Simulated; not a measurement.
# MgS2Be2, HSE06: a self-consistent calculation at fixed positions

Program: an electronic-structure code (development build), plane waves with its own PAW datasets. The cell is a known structure type with other elements put in, at an estimated volume. It was generated, and needn't be a real material.

## Input

Lengths are in Å, energies in eV and positions fractional. Keys for the starting density, mixing and convergence are left out.

```yaml
crystal:
  lattice:
    - [1.725371, 2.988424, 0.0]
    - [-1.725371, 2.988424, 0.0]
    - [0.0, 0.0, 5.940979]
  atoms:
    - { symbol: Mg, position: [0.0, 0.0, 0.0] }
    - { symbol: S, position: [0.33333, 0.33334, 0.2759] }
    - { symbol: S, position: [0.66667, 0.66666, 0.7241] }
    - { symbol: Be, position: [0.33333, 0.33334, 0.622] }
    - { symbol: Be, position: [0.66667, 0.66666, 0.378] }
kpoints:
  mp_grid: { grid: [4, 4, 2], shift: [0, 0, 0] }
magnetization:
  spin_polarized: false
scf:
  occupations: { method: cold, width: 0.0103 }
hamiltonian:
  pseudopotentials: { kind: paw }
  xc: hse06
basis:
  ecutwfc: 420
```

## Result

The hybrid ran on the mesh above. Its free energy and density were then corrected to a 6×6×3 mesh, by adding the change that a PBE run showed between the two meshes.

- Free energy: -3915.1671 eV per cell, -783.0334 eV per atom (its zero depends on the PAW datasets)
- Valence electrons: 26
- k-points at the start of the run: 8
- Spin: not polarised

Electrons near each atom are the smooth valence density's integral over a sphere (radii in Å: Mg 1.40, S 1.32, Be 1.31). The spheres may overlap, only waves up to 11 Å⁻¹ are summed, and the values aren't ionic charges.

| Atom | Electrons |
|---|---|
| Mg 1 | 9.20 |
| S 2 | 5.77 |
| S 3 | 5.77 |
| Be 4 | 2.69 |
| Be 5 | 2.69 |

Long-wave Fourier components of the smooth valence density, as its integral over the cell times exp(-iG·r), in electrons:

| h k l | d, Å | Re | Im |
|---|---|---|---|
| 0 0 1 | 5.941 | 5.21 | 0.00 |
| 1 1 0 | 2.988 | 3.90 | 0.00 |
| 0 1 0 | 2.988 | 3.90 | 0.00 |
| 1 0 0 | 2.988 | 3.90 | 0.00 |
| 0 0 2 | 2.970 | 2.32 | 0.00 |
| 1 1 1 | 2.670 | 10.4 | 0.00 |
| 1 1 -1 | 2.670 | 4.21 | 0.00 |
| 0 1 1 | 2.670 | 4.21 | 0.00 |
| 0 1 -1 | 2.670 | 10.4 | 0.00 |
| 1 0 1 | 2.670 | 4.21 | 0.00 |
| 1 0 -1 | 2.670 | 10.4 | 0.00 |
| 1 1 2 | 2.107 | 6.49 | 0.00 |
| 1 1 -2 | 2.107 | 7.37 | 0.00 |
| 0 1 2 | 2.107 | 7.37 | 0.00 |

This state isn't known to be the ground state.
